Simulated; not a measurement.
# SC2NCl3, B3LYP5: a self-consistent calculation at fixed positions

Program: an electronic-structure code (development build), plane waves with its own PAW datasets. The system is an isolated atom, molecule or cluster in a periodic box.

## Input

Lengths are in Å, energies in eV and positions fractional. Keys for the starting density, mixing and convergence are left out.

```yaml
crystal:
  lattice:
    - [13.793321, 0.0, 0.0]
    - [0.0, 13.249257, 0.0]
    - [0.0, 0.0, 13.41552]
  atoms:
    - { symbol: S, position: [0.543142457, 0.375714213, 0.628942129] }
    - { symbol: C, position: [0.484346868, 0.440774063, 0.552055798] }
    - { symbol: "N", position: [0.531530261, 0.525535893, 0.499352635] }
    - { symbol: C, position: [0.587671447, 0.514946648, 0.425624969] }
    - { symbol: Cl, position: [0.360894559, 0.408915911, 0.525692927] }
    - { symbol: Cl, position: [0.614879583, 0.393102994, 0.374216528] }
    - { symbol: Cl, position: [0.639105441, 0.624285787, 0.371057871] }
kpoints:
  mp_grid: { grid: [1, 1, 1], shift: [0, 0, 0] }
magnetization:
  spin_polarized: false
scf:
  occupations: { method: fixed }
hamiltonian:
  pseudopotentials: { kind: paw }
  xc: b3lyp5
basis:
  ecutwfc: 420
```

## Result

- Free energy: -5041.0202 eV per cell, -720.1457 eV per atom (its zero depends on the PAW datasets)
- Valence electrons: 40
- k-points at the start of the run: 1
- Spin: not polarised

Electrons near each atom are the smooth valence density's integral over a sphere (radii in Å: S 1.32, C 1.06, N 1.02, Cl 1.28). The spheres may overlap, only waves up to 11 Å⁻¹ are summed, and the values aren't ionic charges.

| Atom | Electrons |
|---|---|
| S 1 | 5.71 |
| C 2 | 4.34 |
| N 3 | 5.40 |
| C 4 | 4.54 |
| Cl 5 | 6.28 |
| Cl 6 | 6.28 |
| Cl 7 | 6.28 |

Long-wave Fourier components of the smooth valence density, as its integral over the cell times exp(-iG·r), in electrons:

| h k l | d, Å | Re | Im |
|---|---|---|---|
| 1 0 0 | 13.793 | -31.2 | 8.57 |
| 0 0 1 | 13.415 | -32.0 | -4.85 |
| 0 1 0 | 13.249 | -32.1 | -7.40 |
| 1 0 1 | 9.617 | 32.6 | -2.71 |
| 1 0 -1 | 9.617 | 17.8 | -7.03 |
| 1 1 0 | 9.555 | 22.4 | 0.09 |
| 1 -1 0 | 9.555 | 28.3 | -12.7 |
| 0 1 1 | 9.427 | 30.6 | 9.80 |
| 0 1 -1 | 9.427 | 21.7 | 2.23 |
| 1 1 1 | 7.783 | -27.1 | -2.24 |
| 1 1 -1 | 7.783 | -8.87 | -0.46 |
| 1 -1 1 | 7.783 | -25.8 | 5.82 |
| 1 -1 -1 | 7.783 | -21.5 | 11.3 |
| 2 0 0 | 6.897 | 12.3 | -12.8 |

This state isn't known to be the ground state.
